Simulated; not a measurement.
# SrHgSe3, BLYP: a self-consistent calculation at fixed positions

Program: an electronic-structure code (development build), plane waves with its own PAW datasets. The cell is a known structure type with other elements put in, at an estimated volume. It was generated, and needn't be a real material.

## Input

Lengths are in Å, energies in eV and positions fractional. Keys for the starting density, mixing and convergence are left out.

```yaml
crystal:
  lattice:
    - [5.001663, 0.0, 0.0]
    - [0.0, 5.001663, 0.0]
    - [0.0, 0.0, 5.001663]
  atoms:
    - { symbol: Sr, position: [0.0, 0.0, 0.0] }
    - { symbol: Hg, position: [0.5, 0.5, 0.5] }
    - { symbol: Se, position: [0.0, 0.5, 0.5] }
    - { symbol: Se, position: [0.5, 0.0, 0.5] }
    - { symbol: Se, position: [0.5, 0.5, 0.0] }
kpoints:
  mp_grid: { grid: [4, 4, 4], shift: [0.0, 0.0, 0.0] }
magnetization:
  spin_polarized: false
scf:
  occupations: { method: fermi_dirac }
  lower_state_search: "off"
hamiltonian:
  pseudopotentials: { kind: paw }
  xc: blyp
basis:
  ecutwfc: 420
```

## Result

- Free energy: -33838.7540 eV per cell, -6767.7508 eV per atom (its zero depends on the PAW datasets)
- Energy extrapolated to zero smearing: -33838.6897 eV per cell
- Valence electrons: 78
- k-points at the start of the run: 10
- Spin: not polarised

Electrons near each atom are the smooth valence density's integral over a sphere (radii in Å: Sr 1.40, Hg 1.40, Se 1.40). The spheres may overlap, only waves up to 11 Å⁻¹ are summed, and the values aren't ionic charges.

| Atom | Electrons |
|---|---|
| Sr 1 | 7.94 |
| Hg 2 | 18.97 |
| Se 3 | 15.16 |
| Se 4 | 15.16 |
| Se 5 | 15.16 |

Long-wave Fourier components of the smooth valence density, as its integral over the cell times exp(-iG·r), in electrons:

| h k l | d, Å | Re | Im |
|---|---|---|---|
| 0 0 1 | 5.002 | -23.2 | 0.00 |
| 0 1 0 | 5.002 | -23.2 | 0.00 |
| 1 0 0 | 5.002 | -23.2 | 0.00 |
| 0 1 1 | 3.537 | 7.30 | 0.00 |
| 0 1 -1 | 3.537 | 7.30 | 0.00 |
| 1 0 1 | 3.537 | 7.30 | 0.00 |
| 1 0 -1 | 3.537 | 7.30 | 0.00 |
| 1 1 0 | 3.537 | 7.30 | 0.00 |
| 1 -1 0 | 3.537 | 7.30 | 0.00 |
| 1 1 1 | 2.888 | 24.3 | 0.00 |
| 1 1 -1 | 2.888 | 24.3 | 0.00 |
| 1 -1 1 | 2.888 | 24.3 | 0.00 |
| 1 -1 -1 | 2.888 | 24.3 | 0.00 |
| 0 0 2 | 2.501 | 42.7 | 0.00 |

This state isn't known to be the ground state.
